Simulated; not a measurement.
# Cu3Zn2Sn2S8, a composed functional: a self-consistent calculation at fixed positions

Program: an electronic-structure code (development build), plane waves with its own PAW datasets. The cell is a crystal's, with a point defect. It was generated, and needn't be a real material.

## Input

Lengths are in Å, energies in eV and positions fractional. Keys for the starting density, mixing and convergence are left out.

```yaml
crystal:
  lattice:
    - [-2.620094, 2.717638, 5.272743]
    - [5.400537, 0.070862, 0.044821]
    - [2.761819, 8.622137, -5.436776]
  atoms:
    - { symbol: Cu, position: [0.981624, 0.99907, 0.0003] }
    - { symbol: Cu, position: [0.502876, 0.013867, 0.502388] }
    - { symbol: Cu, position: [0.135576, 0.220279, 0.621211] }
    - { symbol: Zn, position: [0.373811, 0.752065, 0.869503] }
    - { symbol: Zn, position: [0.861224, 0.724888, 0.379645] }
    - { symbol: Sn, position: [0.283929, 0.513775, 0.254319] }
    - { symbol: Sn, position: [0.710514, 0.477587, 0.749439] }
    - { symbol: S, position: [0.320072, 0.871485, 0.055731] }
    - { symbol: S, position: [0.792879, 0.884025, 0.54318] }
    - { symbol: S, position: [0.441425, 0.136918, 0.678925] }
    - { symbol: S, position: [0.908843, 0.133508, 0.176283] }
    - { symbol: S, position: [0.12388, 0.392643, 0.828829] }
    - { symbol: S, position: [0.576973, 0.377477, 0.309524] }
    - { symbol: S, position: [0.181214, 0.593362, 0.447452] }
    - { symbol: S, position: [0.673665, 0.623796, 0.937241] }
kpoints:
  mp_grid: { grid: [3, 4, 2], shift: [0.0, 0.5, 0.0] }
magnetization:
  spin_polarized: false
scf:
  occupations: { method: fermi_dirac, width: 0.0579 }
  lower_state_search: "off"
hamiltonian:
  pseudopotentials: { kind: paw }
  xc: { exchange: b88, correlation: lda }
basis:
  ecutwfc: 420
```

## Result

- Free energy: -46305.3368 eV per cell, -3087.0225 eV per atom (its zero depends on the PAW datasets)
- Energy extrapolated to zero smearing: -46305.2878 eV per cell
- Valence electrons: 157
- k-points at the start of the run: 12
- Spin: not polarised

Electrons near each atom are the smooth valence density's integral over a sphere (radii in Å: Cu 1.40, Zn 1.40, Sn 1.40, S 1.32). The spheres may overlap, only waves up to 11 Å⁻¹ are summed, and the values aren't ionic charges.

| Atom | Electrons |
|---|---|
| Cu 1 | 18.46 |
| Cu 2 | 18.68 |
| Cu 3 | 18.65 |
| Zn 4 | 11.75 |
| Zn 5 | 11.40 |
| Sn 6 | 12.40 |
| Sn 7 | 12.39 |
| S 8 | 5.37 |
| S 9 | 5.47 |
| S 10 | 5.74 |
| S 11 | 5.22 |
| S 12 | 5.45 |
| S 13 | 5.55 |
| S 14 | 5.45 |
| S 15 | 5.40 |

Long-wave Fourier components of the smooth valence density, as its integral over the cell times exp(-iG·r), in electrons:

| h k l | d, Å | Re | Im |
|---|---|---|---|
| 0 0 1 | 10.136 | -13.8 | 13.1 |
| 1 0 0 | 5.944 | 3.20 | -10.4 |
| 1 0 -1 | 5.334 | 15.2 | 3.35 |
| 0 0 2 | 5.068 | 15.5 | 3.80 |
| 1 0 1 | 4.943 | 17.2 | -4.16 |
| 0 1 0 | 4.851 | 12.6 | 0.78 |
| 0 1 1 | 4.801 | 12.1 | 17.0 |
| 1 -1 -1 | 4.784 | 8.16 | 5.95 |
| 1 -1 0 | 4.678 | 16.3 | 10.8 |
| 0 1 -1 | 4.046 | -13.0 | 9.90 |
| 1 -1 -2 | 4.043 | -8.70 | 14.2 |
| 1 0 -2 | 4.034 | 17.7 | 12.9 |
| 0 1 2 | 3.960 | 16.4 | -7.82 |
| 1 -1 1 | 3.859 | 16.5 | 7.78 |

This state isn't known to be the ground state.
